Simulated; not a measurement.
# Be4O2N4, r2SCAN: a self-consistent calculation at fixed positions

Program: an electronic-structure code (development build), plane waves with its own PAW datasets. The cell is a known structure type with other elements put in, at an estimated volume. It was generated, and needn't be a real material.

## Input

Lengths are in Å, energies in eV and positions fractional. Keys for the starting density, mixing and convergence are left out.

```yaml
crystal:
  lattice:
    - [-2.407687, 2.407687, 3.234303]
    - [2.407687, -2.407687, 3.234303]
    - [2.407687, 2.407687, -3.234303]
  atoms:
    - { symbol: Be, position: [0.872, 0.372, 0.244] }
    - { symbol: Be, position: [0.372, 0.128, 0.5] }
    - { symbol: Be, position: [0.128, 0.628, 0.756] }
    - { symbol: Be, position: [0.628, 0.872, 0.5] }
    - { symbol: O, position: [0.25, 0.25, 0.0] }
    - { symbol: O, position: [0.75, 0.75, 0.0] }
    - { symbol: "N", position: [0.333, 0.833, 0.166] }
    - { symbol: "N", position: [0.833, 0.667, 0.5] }
    - { symbol: "N", position: [0.667, 0.167, 0.834] }
    - { symbol: "N", position: [0.167, 0.333, 0.5] }
kpoints:
  mp_grid: { grid: [5, 5, 5], shift: [0.0, 0.0, 0.0] }
magnetization:
  spin_polarized: false
scf:
  occupations: { method: cold, width: 0.0361 }
  lower_state_search: "off"
hamiltonian:
  pseudopotentials: { kind: paw }
  xc: r2scan
basis:
  ecutwfc: 500
```

## Result

- Free energy: -3031.7445 eV per cell, -303.1744 eV per atom (its zero depends on the PAW datasets)
- Energy extrapolated to zero smearing: -3031.7444 eV per cell
- Valence electrons: 40
- k-points at the start of the run: 18
- Spin: not polarised

Electrons near each atom are the smooth valence density's integral over a sphere (radii in Å: Be 1.31, O 0.95, N 1.02). The spheres may overlap, only waves up to 11 Å⁻¹ are summed, and the values aren't ionic charges.

| Atom | Electrons |
|---|---|
| Be 1 | 6.08 |
| Be 2 | 6.08 |
| Be 3 | 6.08 |
| Be 4 | 6.08 |
| O 5 | 5.23 |
| O 6 | 5.23 |
| N 7 | 5.19 |
| N 8 | 5.19 |
| N 9 | 5.19 |
| N 10 | 5.19 |

Long-wave Fourier components of the smooth valence density, as its integral over the cell times exp(-iG·r), in electrons:

| h k l | d, Å | Re | Im |
|---|---|---|---|
| 1 -1 0 | 3.405 | 4.05 | 0.00 |
| 0 0 1 | 3.405 | 4.05 | 0.00 |
| 1 1 -1 | 3.234 | 8.69 | 0.00 |
| 1 -1 1 | 2.408 | 1.55 | 0.00 |
| 1 -1 -1 | 2.408 | 1.55 | 0.00 |
| 0 2 -1 | 2.345 | -10.5 | 0.00 |
| 1 1 0 | 2.345 | -10.5 | 0.00 |
| 1 1 -2 | 2.345 | -10.5 | 0.00 |
| 2 0 -1 | 2.345 | -10.5 | 0.00 |
| 0 1 1 | 2.043 | 6.11 | 0.00 |
| 0 1 -2 | 2.043 | -6.11 | 0.00 |
| 1 0 1 | 2.043 | -6.11 | 0.00 |
| 1 0 -2 | 2.043 | 6.11 | 0.00 |
| 1 -2 0 | 2.043 | -6.11 | 0.00 |

This state isn't known to be the ground state.
